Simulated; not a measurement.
# CdVF3, a composed functional: a self-consistent calculation at fixed positions

Program: an electronic-structure code (development build), plane waves with its own PAW datasets. The cell is a known structure type with other elements put in, then strained and with its atoms displaced. It was generated, and needn't be a real material.

## Input

Lengths are in Å, energies in eV and positions fractional. Keys for the starting density, mixing and convergence are left out.

```yaml
crystal:
  lattice:
    - [3.924629, 0.083281, -0.035064]
    - [0.083281, 3.888701, -0.077247]
    - [-0.035064, -0.077247, 4.057568]
  atoms:
    - { symbol: Cd, position: [0.522027, 0.527517, 0.468141] }
    - { symbol: V, position: [0.03819, 0.012401, 0.962552], spin: 2.0 }
    - { symbol: F, position: [0.490244, 0.504773, 0.003169] }
    - { symbol: F, position: [0.998377, 0.506393, 0.471973] }
    - { symbol: F, position: [0.484098, 0.013944, 0.517939] }
kpoints:
  mp_grid: { grid: [3, 3, 3], shift: [0, 0, 0] }
magnetization:
  spin_polarized: true
scf:
  occupations: { method: fermi_dirac }
hamiltonian:
  pseudopotentials: { kind: paw }
  xc: { exchange: pbe, correlation: pbe, exx: { coeff: 0.08 } }
basis:
  ecutwfc: 420
```

## Result

The hybrid ran on the mesh above. Its free energy and density were then corrected to a 5×5×5 mesh, by adding the change that a PBE run showed between the two meshes.

- Free energy: -13587.9441 eV per cell, -2717.5888 eV per atom (its zero depends on the PAW datasets)
- Valence electrons: 54
- k-points at the start of the run: 14
- Spin: collinear
- Total spin moment of the cell: about 3.9 μB

Electrons near each atom are the smooth valence density's integral over a sphere (radii in Å: Cd 1.40, V 1.40, F 0.96). The spheres may overlap, only waves up to 11 Å⁻¹ are summed, and the values aren't ionic charges. The spin moments are the program's own, from other spheres that don't overlap.

| Atom | Electrons | Spin moment, μB |
|---|---|---|
| Cd 1 | 19.96 | 0.00 |
| V 2 | 11.64 | 3.08 |
| F 3 | 6.82 | 0.02 |
| F 4 | 6.84 | 0.03 |
| F 5 | 6.84 | 0.03 |

Long-wave Fourier components of the smooth valence density, as its integral over the cell times exp(-iG·r), in electrons:

| h k l | d, Å | Re | Im |
|---|---|---|---|
| 0 0 1 | 4.055 | -11.9 | -1.33 |
| 1 0 0 | 3.922 | -12.0 | -1.12 |
| 0 1 0 | 3.884 | -11.6 | 1.81 |
| 0 1 -1 | 2.860 | 14.5 | -8.51 |
| 1 0 -1 | 2.842 | 14.1 | -6.46 |
| 1 1 0 | 2.820 | 14.7 | -6.21 |
| 1 0 1 | 2.796 | 15.8 | -0.53 |
| 0 1 1 | 2.753 | 15.4 | 3.61 |
| 1 -1 0 | 2.703 | 15.3 | -1.61 |
| 1 1 -1 | 2.359 | 10.1 | 1.69 |
| 1 1 1 | 2.273 | 9.53 | 0.91 |
| 1 -1 1 | 2.265 | 9.85 | -0.31 |
| 1 -1 -1 | 2.233 | 8.93 | 0.37 |
| 0 0 2 | 2.027 | 26.0 | 6.76 |

This state isn't known to be the ground state.
